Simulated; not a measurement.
# Ta4Se8Ga, LDA: a self-consistent calculation at fixed positions

Program: an electronic-structure code (development build), plane waves with its own PAW datasets. The cell is a crystal's, with a point defect. It was generated, and needn't be a real material.

## Input

Lengths are in Å, energies in eV and positions fractional. Keys for the starting density, mixing and convergence are left out.

```yaml
crystal:
  lattice:
    - [-0.039613, 4.994755, 5.084674]
    - [5.125945, -0.029209, 5.074271]
    - [5.150618, 5.009025, -0.053882]
  atoms:
    - { symbol: Ta, position: [0.579465, 0.613506, 0.586646] }
    - { symbol: Ta, position: [0.200515, 0.612073, 0.597715] }
    - { symbol: Se, position: [0.609698, 0.634742, 0.195293] }
    - { symbol: Ta, position: [0.618688, 0.175648, 0.595341] }
    - { symbol: Se, position: [0.872234, 0.87408, 0.865945] }
    - { symbol: Se, position: [0.374022, 0.863652, 0.882979] }
    - { symbol: Ta, position: [0.87467, 0.866764, 0.400572] }
    - { symbol: Se, position: [0.836602, 0.436494, 0.862208] }
    - { symbol: Se, position: [0.389084, 0.352759, 0.389851] }
    - { symbol: Se, position: [0.925211, 0.347757, 0.36942] }
    - { symbol: Se, position: [0.359978, 0.327975, 0.944534] }
    - { symbol: Se, position: [0.363713, 0.904029, 0.345322] }
    - { symbol: Ga, position: [0.010042, 0.016041, 0.999401] }
kpoints:
  mp_grid: { grid: [3, 3, 3], shift: [0.5, 0.5, 0.5] }
magnetization:
  spin_polarized: false
scf:
  occupations: { method: fermi_dirac }
  lower_state_search: "off"
hamiltonian:
  pseudopotentials: { kind: paw }
  xc: lda
basis:
  ecutwfc: 420
```

## Result

- Free energy: -85500.7494 eV per cell, -6576.9807 eV per atom (its zero depends on the PAW datasets)
- Energy extrapolated to zero smearing: -85500.6162 eV per cell
- Valence electrons: 193
- k-points at the start of the run: 14
- Spin: not polarised

Electrons near each atom are the smooth valence density's integral over a sphere (radii in Å: Ta 1.40, Se 1.40, Ga 1.40). The spheres may overlap, only waves up to 11 Å⁻¹ are summed, and the values aren't ionic charges.

| Atom | Electrons |
|---|---|
| Ta 1 | 11.56 |
| Ta 2 | 11.62 |
| Se 3 | 15.34 |
| Ta 4 | 11.70 |
| Se 5 | 15.14 |
| Se 6 | 15.22 |
| Ta 7 | 11.35 |
| Se 8 | 15.08 |
| Se 9 | 15.49 |
| Se 10 | 15.14 |
| Se 11 | 15.07 |
| Se 12 | 15.60 |
| Ga 13 | 12.66 |

Long-wave Fourier components of the smooth valence density, as its integral over the cell times exp(-iG·r), in electrons:

| h k l | d, Å | Re | Im |
|---|---|---|---|
| 0 0 1 | 5.916 | -4.94 | 2.88 |
| 1 0 0 | 5.893 | -15.2 | 5.86 |
| 0 1 0 | 5.879 | -7.71 | 9.49 |
| 1 1 1 | 5.833 | -20.9 | -8.21 |
| 0 1 1 | 5.158 | 12.9 | 5.68 |
| 1 1 0 | 5.106 | 10.5 | -10.3 |
| 1 0 1 | 5.016 | 9.04 | 6.99 |
| 1 0 -1 | 3.652 | 15.5 | -6.66 |
| 1 2 1 | 3.606 | 11.5 | -2.15 |
| 1 -1 0 | 3.602 | 14.7 | -3.67 |
| 0 1 -1 | 3.594 | 16.4 | 1.57 |
| 1 1 2 | 3.591 | 18.0 | 11.6 |
| 2 1 1 | 3.563 | 14.6 | 1.20 |
| 1 -1 -1 | 3.110 | 14.6 | 4.05 |

This state isn't known to be the ground state.
